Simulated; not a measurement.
# F6Cr2K2, PBE: a self-consistent calculation at fixed positions

Program: an electronic-structure code (development build), plane waves with its own PAW datasets. The cell is strained, with displaced atoms. It was generated, and needn't be a real material.

## Input

Lengths are in Å, energies in eV and positions fractional. Keys for the starting density, mixing and convergence are left out.

```yaml
crystal:
  lattice:
    - [-0.375724, 5.83617, 0.000176]
    - [2.73186, 2.918342, 4.297276]
    - [2.731664, 2.91807, -4.296968]
  atoms:
    - { symbol: F, position: [0.968756, 0.240762, 0.224308] }
    - { symbol: F, position: [0.990834, 0.798017, 0.795532] }
    - { symbol: F, position: [0.488719, 0.22019, 0.770512] }
    - { symbol: F, position: [0.486129, 0.769793, 0.241504] }
    - { symbol: F, position: [0.429684, 0.285162, 0.261557] }
    - { symbol: F, position: [0.559628, 0.753676, 0.691301] }
    - { symbol: Cr, position: [0.500477, 0.514245, 0.486119] }
    - { symbol: K, position: [0.014998, 0.22331, 0.728024] }
    - { symbol: K, position: [0.020755, 0.735713, 0.251685] }
    - { symbol: Cr, position: [0.506834, 0.998798, 0.974823] }
kpoints:
  mp_grid: { grid: [4, 4, 4], shift: [0.5, 0.0, 0.0] }
magnetization:
  spin_polarized: false
scf:
  occupations: { method: fermi_dirac }
  lower_state_search: "off"
hamiltonian:
  pseudopotentials: { kind: paw }
  xc: pbe
basis:
  ecutwfc: 420
```

## Result

- Free energy: -14684.7207 eV per cell, -1468.4721 eV per atom (its zero depends on the PAW datasets)
- Energy extrapolated to zero smearing: -14684.4621 eV per cell
- Valence electrons: 88
- k-points at the start of the run: 32
- Spin: not polarised

Electrons near each atom are the smooth valence density's integral over a sphere (radii in Å: F 0.96, Cr 1.40, K 1.40). The spheres may overlap, only waves up to 11 Å⁻¹ are summed, and the values aren't ionic charges.

| Atom | Electrons |
|---|---|
| F 1 | 6.70 |
| F 2 | 6.69 |
| F 3 | 6.74 |
| F 4 | 6.69 |
| F 5 | 6.71 |
| F 6 | 6.74 |
| Cr 7 | 13.21 |
| K 8 | 7.83 |
| K 9 | 7.84 |
| Cr 10 | 13.79 |

Long-wave Fourier components of the smooth valence density, as its integral over the cell times exp(-iG·r), in electrons:

| h k l | d, Å | Re | Im |
|---|---|---|---|
| 1 1 0 | 4.828 | -1.84 | -0.49 |
| 1 0 1 | 4.828 | -1.12 | -0.50 |
| 0 1 0 | 4.823 | 3.60 | 1.14 |
| 0 0 1 | 4.823 | 0.11 | 0.05 |
| 0 1 -1 | 4.297 | 21.5 | -9.42 |
| 1 0 0 | 4.263 | -20.9 | -0.73 |
| 1 1 1 | 3.997 | -20.2 | 0.20 |
| 1 1 -1 | 3.026 | -16.2 | 8.60 |
| 1 -1 1 | 3.026 | -17.2 | -1.88 |
| 1 2 0 | 2.927 | -17.2 | 0.93 |
| 1 0 2 | 2.927 | -16.2 | -0.70 |
| 2 1 1 | 2.918 | 20.1 | 0.43 |
| 0 1 1 | 2.914 | 18.6 | 4.88 |
| 1 2 -1 | 2.572 | 1.65 | 1.32 |

This state isn't known to be the ground state.
